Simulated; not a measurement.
# TbS2Na, PBE +U with spin-orbit coupling: a self-consistent calculation at fixed positions

Program: an electronic-structure code (development build), plane waves with its own PAW datasets. The cell is a known structure type with other elements put in, then strained and with its atoms displaced. It was generated, and needn't be a real material.

## Input

Lengths are in Å, energies in eV and positions fractional. Keys for the starting density, mixing and convergence are left out.

```yaml
crystal:
  lattice:
    - [4.035113, -0.071544, 0.053251]
    - [-2.079515, 3.534127, 0.061378]
    - [-1.948606, 1.372875, 6.589869]
  atoms:
    - { symbol: Tb, position: [0.0432, 0.019557, 0.985829], spin: 6, spin_axis: [-0.27807, 0.19591, 0.94037] }
    - { symbol: S, position: [0.292133, 0.762963, 0.766476] }
    - { symbol: S, position: [0.704391, 0.282706, 0.227126] }
    - { symbol: Na, position: [0.510513, 0.51435, 0.476132] }
kpoints:
  mp_grid: { grid: [5, 5, 3], shift: [0.5, 0.0, 0.5] }
magnetization:
  noncollinear: true
  spin_orbit: true
scf:
  occupations: { method: fermi_dirac }
hamiltonian:
  pseudopotentials: { kind: paw_fr }
  xc: pbe
  hubbard:
    projectors: all-electron-ortho-atomic
    sites: [{ species: Tb, l: f, u_eff: 6.9 }]
basis:
  ecutwfc: 420
```

## Result

- Free energy: -13252.1407 eV per cell, -3313.0352 eV per atom (its zero depends on the PAW datasets)
- Energy extrapolated to zero smearing: -13252.1407 eV per cell
- Valence electrons: 40
- k-points at the start of the run: 75
- Spin: spinor wavefunctions
- Total spin moment of the cell: about (0.2, 5.8, -0.9) μB

Electrons near each atom are the smooth valence density's integral over a sphere (radii in Å: Tb 1.40, S 1.32, Na 1.40). The spheres may overlap, only waves up to 11 Å⁻¹ are summed, and the values aren't ionic charges. The spin moments are the program's own, under a smooth weight round each atom that overlaps its neighbours', so an atom can show some of a neighbour's spin and they needn't add up to the total.

| Atom | Electrons | Spin moment (x, y, z), μB |
|---|---|---|
| Tb 1 | 16.67 | 0.15, 5.65, -0.92 |
| S 2 | 5.41 | 0.00, -0.01, 0.00 |
| S 3 | 5.41 | 0.00, -0.01, 0.00 |
| Na 4 | 8.27 | 0.00, 0.00, 0.00 |

Eigenvalues of the Hubbard occupation matrices (spin and orbital together):

- Tb 1 4f: 0.00 0.00 0.00 0.01 0.01 0.01 1.00 1.00 1.00 1.00 1.00 1.00 1.00 1.00

Long-wave Fourier components of the smooth valence density, as its integral over the cell times exp(-iG·r), in electrons:

| h k l | d, Å | Re | Im |
|---|---|---|---|
| 0 0 1 | 6.579 | 9.67 | 0.26 |
| 1 -1 -1 | 3.494 | 6.84 | -1.92 |
| 1 0 0 | 3.416 | 3.28 | -2.93 |
| 0 1 0 | 3.409 | 5.05 | -0.85 |
| 0 1 1 | 3.348 | 12.9 | 0.80 |
| 1 -1 0 | 3.338 | 13.2 | -2.62 |
| 0 0 2 | 3.289 | 12.6 | 3.99 |
| 1 0 -1 | 3.198 | 12.0 | -5.69 |
| 1 0 1 | 2.889 | 22.1 | -1.31 |
| 1 -1 -2 | 2.883 | 21.8 | -4.76 |
| 0 1 -1 | 2.784 | 21.3 | -4.55 |
| 0 1 2 | 2.686 | 3.42 | -0.65 |
| 1 -1 1 | 2.637 | 2.23 | -2.06 |
| 1 0 -2 | 2.531 | 3.24 | -2.14 |

This state isn't known to be the ground state. An open f shell has many self-consistent states, and a run often ends in a higher one.
